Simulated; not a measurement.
# Pt6B2Nd2, r2SCAN: a self-consistent calculation at fixed positions

Program: an electronic-structure code (development build), plane waves with its own PAW datasets. The cell matches entry 1511262 of the Crystallography Open Database, at 0.977 times its volume per atom.

## Input

Lengths are in Å, energies in eV and positions fractional. Keys for the starting density, mixing and convergence are left out.

```yaml
crystal:
  lattice:
    - [7.91755091, 0.0, 0.0]
    - [0.0, 3.95877546, 0.0]
    - [0.0, 0.0, 5.00925523]
  atoms:
    - { symbol: Pt, position: [0.25, 0.5, 0.1059] }
    - { symbol: Pt, position: [0.75, 0.5, 0.1059] }
    - { symbol: B, position: [0.25, 0.5, 0.662] }
    - { symbol: B, position: [0.75, 0.5, 0.662] }
    - { symbol: Pt, position: [0.0, 0.5, 0.5] }
    - { symbol: Pt, position: [0.5, 0.5, 0.5] }
    - { symbol: Pt, position: [0.25, 0.0, 0.5] }
    - { symbol: Pt, position: [0.75, 0.0, 0.5] }
    - { symbol: Nd, position: [0.0, 0.0, 0.0], spin: 7.0 }
    - { symbol: Nd, position: [0.5, 0.0, 0.0], spin: -7.0 }
kpoints:
  mp_grid: { grid: [3, 5, 4], shift: [0.5, 0.0, 0.0] }
magnetization:
  spin_polarized: true
scf:
  occupations: { method: cold, width: 0.0948 }
  lower_state_search: "off"
hamiltonian:
  pseudopotentials: { kind: paw }
  xc: r2scan
basis:
  ecutwfc: 500
```

## Result

- Free energy: -90233.6820 eV per cell, -9023.3682 eV per atom (its zero depends on the PAW datasets)
- Valence electrons: 142
- Spin: collinear
- Total spin moment of the cell: about 0.0 μB

Electrons near each atom are the smooth valence density's integral over a sphere (radii in Å: Pt 1.40, B 1.15, Nd 1.40). The spheres may overlap, only waves up to 11 Å⁻¹ are summed, and the values aren't ionic charges. The spin moments are the program's own, from other spheres that don't overlap.

| Atom | Electrons | Spin moment, μB |
|---|---|---|
| Pt 1 | 17.31 | 0.00 |
| Pt 2 | 17.31 | 0.00 |
| B 3 | 3.19 | 0.00 |
| B 4 | 3.19 | 0.00 |
| Pt 5 | 17.29 | 0.00 |
| Pt 6 | 17.29 | 0.00 |
| Pt 7 | 17.30 | 0.00 |
| Pt 8 | 17.30 | 0.00 |
| Nd 9 | 11.64 | 3.07 |
| Nd 10 | 11.64 | -3.07 |

Long-wave Fourier components of the smooth valence density, as its integral over the cell times exp(-iG·r), in electrons:

| h k l | d, Å | Re | Im |
|---|---|---|---|
| 0 0 1 | 5.009 | -17.8 | -14.5 |
| 0 1 0 | 3.959 | -13.0 | 0.00 |
| 2 0 0 | 3.959 | -13.0 | 0.00 |
| 0 1 1 | 3.106 | -2.77 | 11.3 |
| 0 1 -1 | 3.106 | -2.77 | -11.3 |
| 2 0 1 | 3.106 | -2.75 | 11.3 |
| 2 0 -1 | 3.106 | -2.75 | -11.3 |
| 2 1 0 | 2.799 | -5.97 | 0.00 |
| 2 -1 0 | 2.799 | -5.97 | 0.00 |
| 0 0 2 | 2.505 | 49.3 | -19.2 |
| 2 1 1 | 2.444 | 57.0 | -9.15 |
| 2 1 -1 | 2.444 | 57.0 | 9.15 |
| 2 -1 1 | 2.444 | 57.0 | -9.15 |
| 2 -1 -1 | 2.444 | 57.0 | 9.15 |

This state isn't known to be the ground state. An open f shell has many self-consistent states, and a run often ends in a higher one.
